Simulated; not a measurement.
# MgAs2O6, PBEsol: a self-consistent calculation at fixed positions

Program: an electronic-structure code (development build), plane waves with its own PAW datasets. The cell is a known structure type with other elements put in, then strained and with its atoms displaced. It was generated, and needn't be a real material.

## Input

Lengths are in Å, energies in eV and positions fractional. Keys for the starting density, mixing and convergence are left out.

```yaml
crystal:
  lattice:
    - [4.735568, 0.064693, 0.019908]
    - [-2.311759, 4.030252, -0.066174]
    - [0.020069, -0.065443, 4.833838]
  atoms:
    - { symbol: Mg, position: [0.989105, 0.993669, 0.983292] }
    - { symbol: As, position: [0.336089, 0.660598, 0.523144] }
    - { symbol: As, position: [0.647959, 0.320837, 0.513695] }
    - { symbol: O, position: [0.643647, 0.004962, 0.307923] }
    - { symbol: O, position: [0.008881, 0.62489, 0.298272] }
    - { symbol: O, position: [0.375615, 0.383152, 0.291918] }
    - { symbol: O, position: [0.989576, 0.379019, 0.703003] }
    - { symbol: O, position: [0.381693, 0.999206, 0.715914] }
    - { symbol: O, position: [0.60979, 0.640642, 0.685021] }
kpoints:
  mp_grid: { grid: [4, 5, 4], shift: [0.0, 0.0, 0.0] }
magnetization:
  spin_polarized: false
scf:
  occupations: { method: fermi_dirac }
  lower_state_search: "off"
hamiltonian:
  pseudopotentials: { kind: paw }
  xc: pbesol
basis:
  ecutwfc: 420
```

## Result

- Free energy: -14900.4847 eV per cell, -1655.6094 eV per atom (its zero depends on the PAW datasets)
- Energy extrapolated to zero smearing: -14900.4847 eV per cell
- Valence electrons: 76
- k-points at the start of the run: 42
- Spin: not polarised

Electrons near each atom are the smooth valence density's integral over a sphere (radii in Å: Mg 1.40, As 1.40, O 0.95). The spheres may overlap, only waves up to 11 Å⁻¹ are summed, and the values aren't ionic charges.

| Atom | Electrons |
|---|---|
| Mg 1 | 8.81 |
| As 2 | 17.86 |
| As 3 | 17.07 |
| O 4 | 5.85 |
| O 5 | 5.76 |
| O 6 | 5.86 |
| O 7 | 5.91 |
| O 8 | 5.95 |
| O 9 | 6.12 |

Long-wave Fourier components of the smooth valence density, as the integral over the cell of the density times exp(-iG·r), in electrons:

| h k l | d, Å | Re | Im |
|---|---|---|---|
| 0 0 1 | 4.832 | -25.9 | 3.47 |
| 1 0 0 | 4.140 | -9.25 | 0.16 |
| 0 1 0 | 4.060 | -7.32 | 0.16 |
| 1 -1 0 | 4.042 | -7.40 | 1.91 |
| 1 0 -1 | 3.154 | 18.9 | 1.29 |
| 0 1 -1 | 3.152 | 18.8 | -0.05 |
| 1 0 1 | 3.134 | 20.0 | -1.24 |
| 1 -1 1 | 3.133 | 16.4 | -2.01 |
| 1 -1 -1 | 3.068 | 17.4 | 0.48 |
| 0 1 1 | 3.067 | 17.1 | 0.60 |
| 0 0 2 | 2.416 | 4.41 | -2.39 |
| 1 1 0 | 2.378 | 13.1 | 2.91 |
| 2 -1 0 | 2.367 | 10.6 | 0.30 |
| 1 -2 0 | 2.322 | 13.5 | -1.86 |

This state isn't known to be the ground state.
